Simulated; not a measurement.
# FO3Pd2Cr2, a composed functional: a self-consistent calculation at fixed positions

Program: an electronic-structure code (development build), plane waves with its own PAW datasets. The cell is a crystal's, with a point defect. It was generated, and needn't be a real material.

## Input

Lengths are in Å, energies in eV and positions fractional. Keys for the starting density, mixing and convergence are left out.

```yaml
crystal:
  lattice:
    - [4.291079, 2.499916, 0.018879]
    - [-1.42537, 2.491273, 0.014547]
    - [1.434832, 0.870577, 5.932577]
  atoms:
    - { symbol: F, position: [0.393187, 0.493613, 0.391655] }
    - { symbol: O, position: [0.877347, 0.058083, 0.373169] }
    - { symbol: O, position: [0.118412, 0.996884, 0.596828] }
    - { symbol: O, position: [0.603089, 0.534348, 0.6162] }
    - { symbol: Pd, position: [0.002407, 0.955475, 0.015837] }
    - { symbol: Pd, position: [0.491678, 0.481787, 0.021648] }
    - { symbol: Cr, position: [0.994039, 0.460711, 0.500913] }
    - { symbol: Cr, position: [0.500526, 0.036693, 0.496927] }
kpoints:
  mp_grid: { grid: [4, 6, 3], shift: [0.5, 0.0, 0.5] }
magnetization:
  spin_polarized: false
scf:
  occupations: { method: methfessel_paxton, width: 0.1171 }
  lower_state_search: "off"
hamiltonian:
  pseudopotentials: { kind: paw }
  xc:
    exchange: { pbe: { weight: 1.0, kappa: 0.966, mu: 0.2734 } }
    correlation: { pbe: { weight: 1.0, beta: 0.0546 } }
basis:
  ecutwfc: 420
```

## Result

- Free energy: -23365.2944 eV per cell, -2920.6618 eV per atom (its zero depends on the PAW datasets)
- Energy extrapolated to zero smearing: -23365.2934 eV per cell
- Valence electrons: 89
- k-points at the start of the run: 36
- Spin: not polarised

Electrons near each atom are the smooth valence density's integral over a sphere (radii in Å: F 0.96, O 0.95, Pd 1.40, Cr 1.40). The spheres may overlap, only waves up to 11 Å⁻¹ are summed, and the values aren't ionic charges.

| Atom | Electrons |
|---|---|
| F 1 | 7.11 |
| O 2 | 6.02 |
| O 3 | 6.04 |
| O 4 | 5.95 |
| Pd 5 | 17.19 |
| Pd 6 | 17.19 |
| Cr 7 | 16.61 |
| Cr 8 | 17.09 |

Long-wave Fourier components of the smooth valence density, as its integral over the cell times exp(-iG·r), in electrons:

| h k l | d, Å | Re | Im |
|---|---|---|---|
| 0 0 1 | 5.926 | -10.5 | -5.06 |
| 1 0 0 | 4.774 | -1.42 | -1.09 |
| 1 0 1 | 4.349 | 1.14 | 0.09 |
| 1 0 -1 | 3.299 | 1.12 | -0.84 |
| 0 0 2 | 2.963 | 44.3 | -4.16 |
| 1 0 2 | 2.901 | -0.23 | -1.97 |
| 0 1 0 | 2.870 | -1.43 | -3.26 |
| 0 1 1 | 2.593 | -1.19 | 6.44 |
| 0 1 -1 | 2.573 | 2.11 | 5.78 |
| 1 1 0 | 2.465 | 15.7 | 2.89 |
| 2 0 1 | 2.462 | 11.4 | -2.48 |
| 1 -1 0 | 2.454 | 14.7 | -1.50 |
| 1 1 1 | 2.409 | 31.3 | 1.63 |
| 2 0 0 | 2.387 | 37.0 | 2.19 |

This state isn't known to be the ground state.
